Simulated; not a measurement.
# Cu4Zn2Sn2S8, a composed functional: a self-consistent calculation at fixed positions

Program: an electronic-structure code (development build), plane waves with its own PAW datasets. The cell is a slab in vacuum. It was generated, and needn't be a real material.

## Input

Lengths are in Å, energies in eV and positions fractional. Keys for the starting density, mixing and convergence are left out.

```yaml
crystal:
  lattice:
    - [5.333768, 0.0, 0.0]
    - [-2.581999, 5.954866, 0.0]
    - [0.0, 0.0, 21.56012]
  atoms:
    - { symbol: Cu, position: [0.133604, 0.296892, 0.154673] }
    - { symbol: Cu, position: [0.30926, 0.753354, 0.370471] }
    - { symbol: Cu, position: [0.838934, 0.695234, 0.099836] }
    - { symbol: Cu, position: [0.025599, 0.093045, 0.309767] }
    - { symbol: Zn, position: [0.430299, 0.867981, 0.205794] }
    - { symbol: Zn, position: [0.628052, 0.369367, 0.419787] }
    - { symbol: Sn, position: [0.524663, 0.086593, 0.034649] }
    - { symbol: Sn, position: [0.758777, 0.520836, 0.257905] }
    - { symbol: S, position: [0.674498, 0.784499, 0.010938] }
    - { symbol: S, position: [0.857689, 0.208382, 0.225751] }
    - { symbol: S, position: [0.494152, 0.574829, 0.165382] }
    - { symbol: S, position: [0.680499, 0.967815, 0.384989] }
    - { symbol: S, position: [0.215872, 0.983719, 0.12797] }
    - { symbol: S, position: [0.470199, 0.393714, 0.350498] }
    - { symbol: S, position: [0.954785, 0.396416, 0.060292] }
    - { symbol: S, position: [0.151154, 0.804987, 0.27696] }
kpoints:
  mp_grid: { grid: [4, 3, 1], shift: [0.0, 0.0, 0.0] }
magnetization:
  spin_polarized: false
scf:
  occupations: { method: cold, width: 0.0143 }
  lower_state_search: "off"
hamiltonian:
  pseudopotentials: { kind: paw }
  xc: { exchange: rpw86, correlation: lda }
basis:
  ecutwfc: 420
```

## Result

- Free energy: -53229.4958 eV per cell, -3326.8435 eV per atom (its zero depends on the PAW datasets)
- Energy extrapolated to zero smearing: -53229.4958 eV per cell
- Valence electrons: 176
- k-points at the start of the run: 7
- Spin: not polarised

Electrons near each atom are the smooth valence density's integral over a sphere (radii in Å: Cu 1.40, Zn 1.40, Sn 1.40, S 1.32). The spheres may overlap, only waves up to 11 Å⁻¹ are summed, and the values aren't ionic charges.

| Atom | Electrons |
|---|---|
| Cu 1 | 19.22 |
| Cu 2 | 18.85 |
| Cu 3 | 18.86 |
| Cu 4 | 18.60 |
| Zn 5 | 11.80 |
| Zn 6 | 11.78 |
| Sn 7 | 12.21 |
| Sn 8 | 12.52 |
| S 9 | 5.23 |
| S 10 | 5.70 |
| S 11 | 5.69 |
| S 12 | 5.57 |
| S 13 | 5.53 |
| S 14 | 6.01 |
| S 15 | 5.31 |
| S 16 | 5.84 |

Long-wave Fourier components of the smooth valence density, as its integral over the cell times exp(-iG·r), in electrons:

| h k l | d, Å | Re | Im |
|---|---|---|---|
| 0 0 1 | 21.560 | 22.2 | -124 |
| 0 0 2 | 10.780 | -25.2 | -8.29 |
| 0 0 3 | 7.187 | 16.2 | -30.1 |
| 0 1 0 | 5.955 | 4.09 | 5.54 |
| 0 1 1 | 5.740 | 5.35 | -0.24 |
| 0 1 -1 | 5.740 | -0.76 | 3.10 |
| 0 0 4 | 5.390 | -27.3 | -13.2 |
| 0 1 2 | 5.213 | -3.99 | 10.6 |
| 0 1 -2 | 5.213 | 1.64 | -5.78 |
| 1 0 0 | 4.894 | 2.29 | 2.73 |
| 1 -1 0 | 4.842 | 1.07 | -2.57 |
| 1 0 1 | 4.772 | 3.26 | -0.12 |
| 1 0 -1 | 4.772 | 15.2 | 20.8 |
| 1 -1 1 | 4.724 | 9.82 | -6.64 |

This state isn't known to be the ground state.
